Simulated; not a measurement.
# Li2Mn4O8, LDA: a self-consistent calculation at fixed positions

Program: an electronic-structure code (development build), plane waves with its own PAW datasets. The cell matches entry 1513962 of the Crystallography Open Database, at 1.015 times its volume per atom.

## Input

Lengths are in Å, energies in eV and positions fractional. Keys for the starting density, mixing and convergence are left out.

```yaml
crystal:
  lattice:
    - [0.0, 4.14340032, 4.14340032]
    - [4.14340032, 0.0, 4.14340032]
    - [4.14340032, 4.14340032, 0.0]
  atoms:
    - { symbol: Li, position: [0.125, 0.125, 0.125] }
    - { symbol: Li, position: [0.875, 0.875, 0.875] }
    - { symbol: Mn, position: [0.5, 0.5, 0.5] }
    - { symbol: Mn, position: [0.0, 0.5, 0.5] }
    - { symbol: Mn, position: [0.5, 0.5, 0.0] }
    - { symbol: Mn, position: [0.5, 0.0, 0.5] }
    - { symbol: O, position: [0.261, 0.261, 0.261] }
    - { symbol: O, position: [0.283, 0.739, 0.739] }
    - { symbol: O, position: [0.261, 0.261, 0.717] }
    - { symbol: O, position: [0.739, 0.283, 0.739] }
    - { symbol: O, position: [0.717, 0.261, 0.261] }
    - { symbol: O, position: [0.739, 0.739, 0.739] }
    - { symbol: O, position: [0.261, 0.717, 0.261] }
    - { symbol: O, position: [0.739, 0.739, 0.283] }
kpoints:
  mp_grid: { grid: [4, 4, 4], shift: [0.0, 0.0, 0.0] }
magnetization:
  spin_polarized: false
scf:
  occupations: { method: fermi_dirac }
  lower_state_search: "off"
hamiltonian:
  pseudopotentials: { kind: paw }
  xc: lda
basis:
  ecutwfc: 420
```

## Result

- Free energy: -20211.9523 eV per cell, -1443.7109 eV per atom (its zero depends on the PAW datasets)
- Energy extrapolated to zero smearing: -20211.5015 eV per cell
- Valence electrons: 114
- k-points at the start of the run: 8
- Spin: not polarised

Electrons near each atom are the smooth valence density's integral over a sphere (radii in Å: Li 1.40, Mn 1.40, O 0.95). The spheres may overlap, only waves up to 11 Å⁻¹ are summed, and the values aren't ionic charges.

| Atom | Electrons |
|---|---|
| Li 1 | 3.61 |
| Li 2 | 3.61 |
| Mn 3 | 15.28 |
| Mn 4 | 15.28 |
| Mn 5 | 15.28 |
| Mn 6 | 15.28 |
| O 7 | 5.62 |
| O 8 | 5.62 |
| O 9 | 5.62 |
| O 10 | 5.62 |
| O 11 | 5.62 |
| O 12 | 5.62 |
| O 13 | 5.62 |
| O 14 | 5.62 |

Long-wave Fourier components of the smooth valence density, as its integral over the cell times exp(-iG·r), in electrons:

| h k l | d, Å | Re | Im |
|---|---|---|---|
| 0 0 1 | 4.784 | -26.3 | 0.00 |
| 0 1 0 | 4.784 | -26.3 | 0.00 |
| 1 0 0 | 4.784 | -26.3 | 0.00 |
| 1 1 1 | 4.784 | 26.3 | 0.00 |
| 0 1 -1 | 2.930 | 4.36 | 0.00 |
| 1 0 -1 | 2.930 | 4.36 | 0.00 |
| 1 1 2 | 2.930 | -4.36 | 0.00 |
| 1 -1 0 | 2.930 | 4.36 | 0.00 |
| 1 2 1 | 2.930 | -4.36 | 0.00 |
| 2 1 1 | 2.930 | -4.36 | 0.00 |
| 0 1 2 | 2.499 | -19.5 | 0.00 |
| 0 2 1 | 2.499 | -19.5 | 0.00 |
| 1 0 2 | 2.499 | -19.5 | 0.00 |
| 1 1 -1 | 2.499 | 19.5 | 0.00 |

This state isn't known to be the ground state.
